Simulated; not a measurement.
# MoCs2Br6, LDA +U with spin-orbit coupling: a self-consistent calculation at fixed positions

Program: an electronic-structure code (development build), plane waves with its own PAW datasets. The cell is a known structure type with other elements put in, at an estimated volume. It was generated, and needn't be a real material.

## Input

Lengths are in Å, energies in eV and positions fractional. Keys for the starting density, mixing and convergence are left out.

```yaml
crystal:
  lattice:
    - [0.0, 5.65359481, 5.65359481]
    - [5.65359481, 0.0, 5.65359481]
    - [5.65359481, 5.65359481, 0.0]
  atoms:
    - { symbol: Mo, position: [0.0, 0.0, 0.0] }
    - { symbol: Cs, position: [0.25, 0.25, 0.25] }
    - { symbol: Cs, position: [0.75, 0.75, 0.75] }
    - { symbol: Br, position: [0.774728319, 0.225271681, 0.225271681] }
    - { symbol: Br, position: [0.225271681, 0.774728319, 0.774728319] }
    - { symbol: Br, position: [0.225271681, 0.774728319, 0.225271681] }
    - { symbol: Br, position: [0.774728319, 0.225271681, 0.774728319] }
    - { symbol: Br, position: [0.225271681, 0.225271681, 0.774728319] }
    - { symbol: Br, position: [0.774728319, 0.774728319, 0.225271681] }
kpoints:
  mp_grid: { grid: [3, 3, 3], shift: [0.0, 0.0, 0.0] }
magnetization:
  noncollinear: true
  spin_orbit: true
scf:
  occupations: { method: fermi_dirac, width: 0.0577 }
hamiltonian:
  pseudopotentials: { kind: paw_fr }
  xc: lda
  hubbard:
    projectors: all-electron-ortho-atomic
    sites: [{ species: Mo, l: d, u_eff: 1.7 }]
    double_counting: amf
basis:
  ecutwfc: 420
```

## Result

- Free energy: -32036.8979 eV per cell, -3559.6553 eV per atom (its zero depends on the PAW datasets)
- Energy extrapolated to zero smearing: -32036.8966 eV per cell
- Valence electrons: 74
- k-points at the start of the run: 14 (the crystal's symmetry wasn't imposed)
- Spin: spinor wavefunctions, with every site's spin moment under 0.01 μB

Electrons near each atom are the smooth valence density's integral over a sphere (radii in Å: Mo 1.40, Cs 1.40, Br 1.40). The spheres may overlap, only waves up to 11 Å⁻¹ are summed, and the values aren't ionic charges.

| Atom | Electrons |
|---|---|
| Mo 1 | 12.44 |
| Cs 2 | 6.65 |
| Cs 3 | 6.65 |
| Br 4 | 6.07 |
| Br 5 | 6.07 |
| Br 6 | 6.07 |
| Br 7 | 6.07 |
| Br 8 | 6.06 |
| Br 9 | 6.06 |

Eigenvalues of the Hubbard occupation matrices (spin and orbital together):

- Mo 1 4d: 0.26 0.26 0.27 0.27 0.43 0.43 0.44 0.44 0.98 0.98

Long-wave Fourier components of the smooth valence density, as its integral over the cell times exp(-iG·r), in electrons:

| h k l | d, Å | Re | Im |
|---|---|---|---|
| 0 1 0 | 6.528 | 17.4 | 0.00 |
| 1 0 0 | 6.528 | 17.4 | 0.00 |
| 0 0 1 | 6.528 | 17.4 | 0.00 |
| 1 1 1 | 6.528 | 17.4 | 0.00 |
| 0 1 1 | 5.654 | 10.4 | 0.00 |
| 1 0 1 | 5.654 | 10.4 | 0.00 |
| 1 1 0 | 5.654 | 10.4 | 0.00 |
| 0 1 -1 | 3.998 | 11.1 | 0.00 |
| 1 0 -1 | 3.998 | 11.1 | 0.00 |
| 1 1 2 | 3.998 | 11.1 | 0.00 |
| 1 2 1 | 3.998 | 11.1 | 0.00 |
| 1 -1 0 | 3.998 | 11.1 | 0.00 |
| 2 1 1 | 3.998 | 11.1 | 0.00 |
| 0 2 1 | 3.409 | 7.50 | 0.00 |

A later search on this cell and these settings reached a state 33 meV per atom lower, so the state above isn't the ground state.
